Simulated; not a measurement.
# Pd4Sn4, a composed functional: a self-consistent calculation at fixed positions

Program: an electronic-structure code (development build), plane waves with its own PAW datasets. The cell is a known structure type with other elements put in, then strained and with its atoms displaced. It was generated, and needn't be a real material.

## Input

Lengths are in Å, energies in eV and positions fractional. Keys for the starting density, mixing and convergence are left out.

```yaml
crystal:
  lattice:
    - [6.867113, -0.013703, 0.012932]
    - [-0.012658, 6.323226, 0.023026]
    - [0.007192, 0.013863, 3.843142]
  atoms:
    - { symbol: Pd, position: [0.180422, 0.002004, 0.240822] }
    - { symbol: Pd, position: [0.834471, 0.029693, 0.862561] }
    - { symbol: Pd, position: [0.66074, 0.490058, 0.726938] }
    - { symbol: Pd, position: [0.36348, 0.455698, 0.247299] }
    - { symbol: Sn, position: [0.561834, 0.199111, 0.247126] }
    - { symbol: Sn, position: [0.419393, 0.814276, 0.782777] }
    - { symbol: Sn, position: [0.107494, 0.305105, 0.730173] }
    - { symbol: Sn, position: [0.902763, 0.683109, 0.30364] }
kpoints:
  mp_grid: { grid: [3, 3, 5], shift: [0.0, 0.0, 0.5] }
magnetization:
  spin_polarized: false
scf:
  occupations: { method: methfessel_paxton, width: 0.037 }
  lower_state_search: "off"
hamiltonian:
  pseudopotentials: { kind: paw }
  xc:
    exchange: { pbe: { weight: 1.0, kappa: 0.971, mu: 0.1508 } }
    correlation: lda
basis:
  ecutwfc: 420
```

## Result

- Free energy: -51984.7763 eV per cell, -6498.0970 eV per atom (its zero depends on the PAW datasets)
- Energy extrapolated to zero smearing: -51984.7764 eV per cell
- Valence electrons: 128
- k-points at the start of the run: 23
- Spin: not polarised

Electrons near each atom are the smooth valence density's integral over a sphere (radii in Å: Pd 1.40, Sn 1.40). The spheres may overlap, only waves up to 11 Å⁻¹ are summed, and the values aren't ionic charges.

| Atom | Electrons |
|---|---|
| Pd 1 | 17.36 |
| Pd 2 | 17.31 |
| Pd 3 | 17.41 |
| Pd 4 | 17.72 |
| Sn 5 | 12.76 |
| Sn 6 | 12.25 |
| Sn 7 | 12.30 |
| Sn 8 | 12.20 |

Long-wave Fourier components of the smooth valence density, as its integral over the cell times exp(-iG·r), in electrons:

| h k l | d, Å | Re | Im |
|---|---|---|---|
| 1 0 0 | 6.867 | -6.69 | -1.16 |
| 0 1 0 | 6.323 | -0.10 | -9.39 |
| 1 -1 0 | 4.661 | 21.1 | -6.29 |
| 1 1 0 | 4.642 | 14.3 | -1.01 |
| 0 0 1 | 3.843 | 5.70 | -3.15 |
| 2 0 0 | 3.433 | -5.64 | 3.51 |
| 1 0 1 | 3.359 | -21.7 | 4.70 |
| 1 0 -1 | 3.348 | 22.3 | 1.11 |
| 0 1 1 | 3.295 | 11.1 | -4.05 |
| 0 1 -1 | 3.273 | 14.2 | 0.88 |
| 0 2 0 | 3.162 | 20.9 | 3.42 |
| 2 -1 0 | 3.022 | 17.3 | -0.30 |
| 2 1 0 | 3.012 | -26.6 | 2.21 |
| 1 1 1 | 2.972 | 34.4 | 7.09 |

This state isn't known to be the ground state.
